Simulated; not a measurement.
# Pt4Sn4Hf4, r2SCAN: a self-consistent calculation at fixed positions

Program: an electronic-structure code (development build), plane waves with its own PAW datasets. The cell is strained, with displaced atoms. It was generated, and needn't be a real material.

## Input

Lengths are in Å, energies in eV and positions fractional. Keys for the starting density, mixing and convergence are left out.

```yaml
crystal:
  lattice:
    - [-6.406205, 3.227729, 3.187618]
    - [3.243275, -3.245771, 6.473624]
    - [3.216687, 3.242992, 0.011905]
  atoms:
    - { symbol: Pt, position: [0.260125, 0.367273, 0.14714] }
    - { symbol: Pt, position: [0.252707, 0.898651, 0.603938] }
    - { symbol: Pt, position: [0.766382, 0.128751, 0.362397] }
    - { symbol: Pt, position: [0.758039, 0.615274, 0.914101] }
    - { symbol: Sn, position: [0.016755, 0.995848, 0.026116] }
    - { symbol: Sn, position: [0.000408, 0.498271, 0.509766] }
    - { symbol: Sn, position: [0.482022, 0.754948, 0.232468] }
    - { symbol: Sn, position: [0.47122, 0.257373, 0.725651] }
    - { symbol: Hf, position: [0.128441, 0.166454, 0.572574] }
    - { symbol: Hf, position: [0.12932, 0.695522, 0.078497] }
    - { symbol: Hf, position: [0.639139, 0.941278, 0.80433] }
    - { symbol: Hf, position: [0.638525, 0.436967, 0.350339] }
kpoints:
  mp_grid: { grid: [3, 3, 4], shift: [0.0, 0.0, 0.5] }
magnetization:
  spin_polarized: false
scf:
  occupations: { method: fermi_dirac }
  lower_state_search: "off"
hamiltonian:
  pseudopotentials: { kind: paw }
  xc: r2scan
basis:
  ecutwfc: 500
```

## Result

- Free energy: -137236.2080 eV per cell, -11436.3507 eV per atom (its zero depends on the PAW datasets)
- Energy extrapolated to zero smearing: -137236.0979 eV per cell
- Valence electrons: 232
- k-points at the start of the run: 18
- Spin: not polarised

Electrons near each atom are the smooth valence density's integral over a sphere (radii in Å: Pt 1.40, Sn 1.40, Hf 1.40). The spheres may overlap, only waves up to 11 Å⁻¹ are summed, and the values aren't ionic charges.

| Atom | Electrons |
|---|---|
| Pt 1 | 16.96 |
| Pt 2 | 17.12 |
| Pt 3 | 17.02 |
| Pt 4 | 17.01 |
| Sn 5 | 12.57 |
| Sn 6 | 12.42 |
| Sn 7 | 12.44 |
| Sn 8 | 12.50 |
| Hf 9 | 24.36 |
| Hf 10 | 24.14 |
| Hf 11 | 23.94 |
| Hf 12 | 24.07 |

Long-wave Fourier components of the smooth valence density, as the integral over the cell of the density times exp(-iG·r), in electrons:

| h k l | d, Å | Re | Im |
|---|---|---|---|
| 0 1 0 | 7.808 | 5.27 | -2.01 |
| 1 0 0 | 7.412 | 3.68 | -3.12 |
| 1 -1 0 | 5.928 | 4.03 | -8.25 |
| 1 1 0 | 4.954 | 3.19 | -4.93 |
| 0 0 1 | 4.377 | -6.08 | -5.19 |
| 1 0 -1 | 4.353 | 4.19 | 4.14 |
| 0 1 -1 | 3.904 | -5.15 | 5.11 |
| 0 2 0 | 3.904 | 6.99 | -0.67 |
| 1 -1 -1 | 3.892 | -0.83 | -0.15 |
| 1 -2 0 | 3.739 | -6.09 | 81.5 |
| 0 1 1 | 3.737 | -7.36 | 80.6 |
| 1 1 -1 | 3.719 | -15.5 | 80.0 |
| 2 0 0 | 3.706 | -22.4 | -68.0 |
| 2 -1 0 | 3.606 | -5.58 | -8.01 |

This state isn't known to be the ground state.
